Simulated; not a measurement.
# B2O6Ba2Na2, r2SCAN: a self-consistent calculation at fixed positions

Program: an electronic-structure code (development build), plane waves with its own PAW datasets. The cell is a slab in vacuum. It was generated, and needn't be a real material.

## Input

Lengths are in Å, energies in eV and positions fractional. Keys for the starting density, mixing and convergence are left out.

```yaml
crystal:
  lattice:
    - [6.269403, 0.0, 0.0]
    - [0.798876, -5.633408, 0.0]
    - [0.0, 0.0, 21.03258441]
  atoms:
    - { symbol: B, position: [0.789841, 0.099645, 0.51932951] }
    - { symbol: B, position: [0.290634, 0.607243, 0.59480077] }
    - { symbol: O, position: [0.716178, 0.93864, 0.48837298] }
    - { symbol: O, position: [0.336987, 0.334526, 0.40453994] }
    - { symbol: Ba, position: [0.792815, 0.598257, 0.59586517] }
    - { symbol: Ba, position: [0.256083, 0.11837, 0.52139027] }
    - { symbol: O, position: [0.796499, 0.310889, 0.4925081] }
    - { symbol: O, position: [0.242867, 0.606375, 0.53982391] }
    - { symbol: O, position: [0.22488, 0.871299, 0.40413483] }
    - { symbol: O, position: [0.874157, 0.080911, 0.57939147] }
    - { symbol: Na, position: [0.007725, 0.620949, 0.44835208] }
    - { symbol: Na, position: [0.533255, 0.611597, 0.45234991] }
kpoints:
  mp_grid: { grid: [3, 3, 1], shift: [0.0, 0.5, 0.0] }
magnetization:
  spin_polarized: false
scf:
  occupations: { method: fermi_dirac }
  lower_state_search: "off"
hamiltonian:
  pseudopotentials: { kind: paw }
  xc: r2scan
efield:
  axis: 3
  dipole_correction: true
basis:
  ecutwfc: 500
```

## Result

- Free energy: -18632.0146 eV per cell, -1552.6679 eV per atom (its zero depends on the PAW datasets)
- Energy extrapolated to zero smearing: -18631.9157 eV per cell
- Valence electrons: 80
- k-points at the start of the run: 5
- Spin: not polarised

Electrons near each atom are the smooth valence density's integral over a sphere (radii in Å: B 1.15, O 0.95, Ba 1.40, Na 1.40). The spheres may overlap, only waves up to 11 Å⁻¹ are summed, and the values aren't ionic charges.

| Atom | Electrons |
|---|---|
| B 1 | 6.20 |
| B 2 | 4.21 |
| O 3 | 5.94 |
| O 4 | 5.29 |
| Ba 5 | 7.33 |
| Ba 6 | 7.36 |
| O 7 | 5.89 |
| O 8 | 5.96 |
| O 9 | 5.30 |
| O 10 | 5.86 |
| Na 11 | 8.30 |
| Na 12 | 8.33 |

Long-wave Fourier components of the smooth valence density, as its integral over the cell times exp(-iG·r), in electrons:

| h k l | d, Å | Re | Im |
|---|---|---|---|
| 0 0 1 | 21.033 | -72.8 | -0.07 |
| 0 0 2 | 10.516 | 53.9 | 1.01 |
| 0 0 3 | 7.011 | -30.1 | -2.89 |
| 1 0 0 | 6.207 | 4.45 | -0.23 |
| 1 0 1 | 5.953 | -11.4 | 3.14 |
| 1 0 -1 | 5.953 | 3.39 | -4.36 |
| 0 1 0 | 5.633 | -7.38 | 6.68 |
| 0 1 1 | 5.442 | 7.14 | -4.90 |
| 0 1 -1 | 5.442 | 5.39 | -6.39 |
| 1 0 2 | 5.346 | 13.8 | -3.45 |
| 1 0 -2 | 5.346 | -8.39 | 9.05 |
| 0 0 4 | 5.258 | 9.14 | 4.92 |
| 0 1 2 | 4.966 | -5.92 | 0.52 |
| 0 1 -2 | 4.966 | -0.94 | 5.43 |

This state isn't known to be the ground state.
